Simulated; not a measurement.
# S2O4, a composed functional: a self-consistent calculation at fixed positions

Program: an electronic-structure code (development build), plane waves with its own PAW datasets. The cell matches entry 9010972 of the Crystallography Open Database, at 0.992 times its volume per atom.

## Input

Lengths are in Å, energies in eV and positions fractional. Keys for the starting density, mixing and convergence are left out.

```yaml
crystal:
  lattice:
    - [-6.05357722, 0.0, 0.0]
    - [0.0, -2.96196447, 3.06169392]
    - [0.0, 2.96196447, 3.06169392]
  atoms:
    - { symbol: S, position: [0.0, 0.0, 0.0] }
    - { symbol: S, position: [0.5, 0.5, 0.5] }
    - { symbol: O, position: [0.86, 0.968, 0.268] }
    - { symbol: O, position: [0.14, 0.268, 0.968] }
    - { symbol: O, position: [0.64, 0.468, 0.768] }
    - { symbol: O, position: [0.36, 0.768, 0.468] }
kpoints:
  mp_grid: { grid: [3, 4, 4], shift: [0.0, 0.5, 0.5] }
magnetization:
  spin_polarized: false
scf:
  occupations: { method: cold, width: 0.1399 }
  lower_state_search: "off"
hamiltonian:
  pseudopotentials: { kind: paw }
  xc: { exchange: b88, correlation: pbe }
basis:
  ecutwfc: 420
```

## Result

- Free energy: -4081.4836 eV per cell, -680.2473 eV per atom (its zero depends on the PAW datasets)
- Energy extrapolated to zero smearing: -4081.4836 eV per cell
- Valence electrons: 36
- k-points at the start of the run: 12
- Spin: not polarised

Electrons near each atom are the smooth valence density's integral over a sphere (radii in Å: S 1.32, O 0.95). The spheres may overlap, only waves up to 11 Å⁻¹ are summed, and the values aren't ionic charges.

| Atom | Electrons |
|---|---|
| S 1 | 7.95 |
| S 2 | 7.95 |
| O 3 | 5.90 |
| O 4 | 5.90 |
| O 5 | 5.90 |
| O 6 | 5.90 |

Long-wave Fourier components of the smooth valence density, as its integral over the cell times exp(-iG·r), in electrons:

| h k l | d, Å | Re | Im |
|---|---|---|---|
| 1 0 1 | 3.482 | 11.2 | -4.73 |
| 1 0 -1 | 3.482 | 11.2 | 4.73 |
| 1 1 0 | 3.482 | 11.2 | -4.73 |
| 1 -1 0 | 3.482 | 11.2 | 4.73 |
| 0 1 1 | 3.062 | 6.33 | -17.6 |
| 2 0 0 | 3.027 | 1.56 | 0.00 |
| 0 1 -1 | 2.962 | -0.71 | 0.00 |
| 1 1 -1 | 2.661 | -12.1 | 0.00 |
| 1 -1 1 | 2.661 | 12.1 | 0.00 |
| 2 0 1 | 2.467 | 9.03 | -8.23 |
| 2 0 -1 | 2.467 | -9.03 | -8.23 |
| 2 1 0 | 2.467 | -9.03 | 8.23 |
| 2 -1 0 | 2.467 | 9.03 | 8.23 |
| 2 1 1 | 2.152 | 1.85 | 2.57 |

This state isn't known to be the ground state.
